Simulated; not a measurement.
# NbN, a composed functional: a self-consistent calculation at fixed positions

Program: an electronic-structure code (development build), plane waves with its own PAW datasets. The cell matches entry 1537803 of the Crystallography Open Database, at 0.977 times its volume per atom.

## Input

Lengths are in Å, energies in eV and positions fractional. Keys for the starting density, mixing and convergence are left out.

```yaml
crystal:
  lattice:
    - [0.0, 2.170567, 2.170567]
    - [2.170567, 0.0, 2.170567]
    - [2.170567, 2.170567, 0.0]
  atoms:
    - { symbol: Nb, position: [0.5, 0.5, 0.5], spin: 1.0 }
    - { symbol: "N", position: [0.0, 0.0, 0.0] }
kpoints:
  mp_grid: { grid: [4, 4, 4], shift: [0, 0, 0] }
magnetization:
  spin_polarized: true
scf:
  occupations: { method: gaussian, width: 0.1683 }
hamiltonian:
  pseudopotentials: { kind: paw }
  xc:
    exchange: pbe
    correlation: pbe
    exx: { coeff: 0.353, omega: 0.18 }
basis:
  ecutwfc: 420
```

## Result

The hybrid ran on the mesh above. Its free energy and density were then corrected to a 7×7×7 mesh, by adding the change that a PBE run showed between the two meshes.

- Free energy: -4940.9968 eV per cell, -2470.4984 eV per atom (its zero depends on the PAW datasets)
- Valence electrons: 18
- Spin: collinear
- Total spin moment of the cell: about -0.1 μB

Electrons near each atom are the smooth valence density's integral over a sphere (radii in Å: Nb 1.40, N 1.02). The spheres may overlap, only waves up to 11 Å⁻¹ are summed, and the values aren't ionic charges. The spin moments are the program's own, from other spheres that don't overlap.

| Atom | Electrons | Spin moment, μB |
|---|---|---|
| Nb 1 | 11.84 | -0.04 |
| N 2 | 5.19 | -0.04 |

Long-wave Fourier components of the smooth valence density, as its integral over the cell times exp(-iG·r), in electrons:

| h k l | d, Å | Re | Im |
|---|---|---|---|
| 0 0 1 | 2.506 | -2.48 | 0.00 |
| 0 1 0 | 2.506 | -2.48 | 0.00 |
| 1 0 0 | 2.506 | -2.48 | 0.00 |
| 1 1 1 | 2.506 | -2.48 | 0.00 |
| 0 1 1 | 2.171 | 6.65 | 0.00 |
| 1 0 1 | 2.171 | 6.64 | 0.00 |
| 1 1 0 | 2.171 | 6.65 | 0.00 |
| 0 1 -1 | 1.535 | 3.03 | 0.00 |
| 1 0 -1 | 1.535 | 3.03 | 0.00 |
| 1 1 2 | 1.535 | 3.03 | 0.00 |
| 1 2 1 | 1.535 | 3.03 | 0.00 |
| 1 -1 0 | 1.535 | 3.03 | 0.00 |
| 2 1 1 | 1.535 | 3.03 | 0.00 |
| 0 1 2 | 1.309 | -0.41 | 0.00 |

This state isn't known to be the ground state.
